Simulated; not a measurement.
# CaPb3, LDA with spin-orbit coupling: a self-consistent calculation at fixed positions

Program: an electronic-structure code (development build), plane waves with its own PAW datasets. The cell is strained, with displaced atoms. It was generated, and needn't be a real material.

## Input

Lengths are in Å, energies in eV and positions fractional. Keys for the starting density, mixing and convergence are left out.

```yaml
crystal:
  lattice:
    - [4.837534, 0.041202, -0.063947]
    - [0.041202, 4.794291, -0.038951]
    - [-0.063947, -0.038951, 4.814721]
  atoms:
    - { symbol: Ca, position: [0.021669, 0.025235, 0.0143] }
    - { symbol: Pb, position: [0.942409, 0.589134, 0.382952] }
    - { symbol: Pb, position: [0.555598, 0.947116, 0.590838] }
    - { symbol: Pb, position: [0.45202, 0.579679, 0.95624] }
kpoints:
  mp_grid: { grid: [4, 4, 4], shift: [0.0, 0.5, 0.5] }
magnetization:
  noncollinear: true
  spin_orbit: true
scf:
  occupations: { method: fermi_dirac, width: 0.0864 }
hamiltonian:
  pseudopotentials: { kind: paw_fr }
  xc: lda
basis:
  ecutwfc: 420
```

## Result

- Free energy: -36689.9060 eV per cell, -9172.4765 eV per atom (its zero depends on the PAW datasets)
- Energy extrapolated to zero smearing: -36689.8872 eV per cell
- Valence electrons: 52
- k-points at the start of the run: 32
- Spin: spinor wavefunctions, with every site's spin moment under 0.01 μB

Electrons near each atom are the smooth valence density's integral over a sphere (radii in Å: Ca 1.40, Pb 1.40). The spheres may overlap, only waves up to 11 Å⁻¹ are summed, and the values aren't ionic charges.

| Atom | Electrons |
|---|---|
| Ca 1 | 8.56 |
| Pb 2 | 12.25 |
| Pb 3 | 12.33 |
| Pb 4 | 12.28 |

Long-wave Fourier components of the smooth valence density, as its integral over the cell times exp(-iG·r), in electrons:

| h k l | d, Å | Re | Im |
|---|---|---|---|
| 1 0 0 | 4.836 | -2.78 | 3.24 |
| 0 0 1 | 4.813 | 0.87 | 0.80 |
| 0 1 0 | 4.793 | -0.87 | 13.1 |
| 1 0 -1 | 3.457 | -1.99 | 4.53 |
| 1 1 0 | 3.433 | -2.62 | -1.60 |
| 0 1 -1 | 3.424 | -2.94 | -9.26 |
| 1 -1 0 | 3.376 | 0.28 | 4.72 |
| 0 1 1 | 3.370 | -2.18 | 3.90 |
| 1 0 1 | 3.367 | 0.12 | -20.1 |
| 1 1 -1 | 2.836 | 21.7 | -6.21 |
| 1 -1 -1 | 2.773 | 24.7 | 4.53 |
| 1 1 1 | 2.756 | 23.2 | -1.71 |
| 1 -1 1 | 2.755 | 9.90 | 5.92 |
| 2 0 0 | 2.418 | 17.8 | 2.17 |

This state isn't known to be the ground state.
